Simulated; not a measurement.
# Rh3NbRu2Sb2S2, LDA: a self-consistent calculation at fixed positions

Program: an electronic-structure code (development build), plane waves with its own PAW datasets. The cell is a stack of two films. It was generated, and needn't be a real material.

## Input

Lengths are in Å, energies in eV and positions fractional. Keys for the starting density, mixing and convergence are left out.

```yaml
crystal:
  lattice:
    - [5.046663, 0.098885, -0.052633]
    - [-0.071486, -3.738374, 0.052453]
    - [-0.089714, -0.123674, 8.815349]
  atoms:
    - { symbol: Rh, position: [0.200041, 0.034738, 0.077024] }
    - { symbol: Rh, position: [0.459172, 0.45907, 0.248429] }
    - { symbol: Rh, position: [0.647653, 0.969912, 0.077498] }
    - { symbol: Nb, position: [0.972795, 0.529994, 0.252226] }
    - { symbol: Ru, position: [0.730116, 0.066731, 0.826347] }
    - { symbol: Ru, position: [0.207581, 0.586431, 0.511695] }
    - { symbol: Sb, position: [0.489985, 0.062965, 0.427533] }
    - { symbol: Sb, position: [0.4276, 0.56061, 0.745731] }
    - { symbol: S, position: [0.889707, 0.043475, 0.598129] }
    - { symbol: S, position: [0.980101, 0.566734, 0.907462] }
kpoints:
  mp_grid: { grid: [4, 5, 2], shift: [0.5, 0.0, 0.0] }
magnetization:
  spin_polarized: true
  magnetic_field: 15.93
scf:
  occupations: { method: gaussian, width: 0.029 }
hamiltonian:
  pseudopotentials: { kind: paw }
  xc: lda
basis:
  ecutwfc: 420
```

## Result

- Free energy: -49202.1816 eV per cell, -4920.2182 eV per atom (its zero depends on the PAW datasets)
- Energy extrapolated to zero smearing: -49202.1790 eV per cell
- Valence electrons: 138
- k-points at the start of the run: 20
- Spin: collinear, with every site's spin moment under 0.01 μB

Electrons near each atom are the smooth valence density's integral over a sphere (radii in Å: Rh 1.40, Nb 1.40, Ru 1.40, Sb 1.40, S 1.32). The spheres may overlap, only waves up to 11 Å⁻¹ are summed, and the values aren't ionic charges.

| Atom | Electrons |
|---|---|
| Rh 1 | 16.53 |
| Rh 2 | 17.08 |
| Rh 3 | 16.71 |
| Nb 4 | 11.42 |
| Ru 5 | 15.90 |
| Ru 6 | 15.75 |
| Sb 7 | 13.90 |
| Sb 8 | 13.51 |
| S 9 | 5.55 |
| S 10 | 5.49 |

Long-wave Fourier components of the smooth valence density, as its integral over the cell times exp(-iG·r), in electrons:

| h k l | d, Å | Re | Im |
|---|---|---|---|
| 0 0 1 | 8.811 | 7.51 | -14.5 |
| 1 0 0 | 5.043 | -21.4 | -6.50 |
| 1 0 -1 | 4.415 | 13.6 | 11.6 |
| 0 0 2 | 4.406 | -3.88 | -5.78 |
| 1 0 1 | 4.340 | -6.45 | 18.4 |
| 0 1 0 | 3.735 | 4.91 | -0.37 |
| 0 1 1 | 3.473 | 17.9 | 0.50 |
| 0 1 -1 | 3.405 | 25.2 | -6.30 |
| 1 0 -2 | 3.351 | 20.0 | -5.97 |
| 1 0 2 | 3.286 | 0.33 | -15.6 |
| 1 -1 0 | 3.058 | -9.89 | 16.6 |
| 1 1 0 | 2.948 | 1.58 | 25.5 |
| 0 0 3 | 2.937 | -17.3 | -15.4 |
| 1 -1 -1 | 2.920 | 27.7 | -1.20 |

This state isn't known to be the ground state.
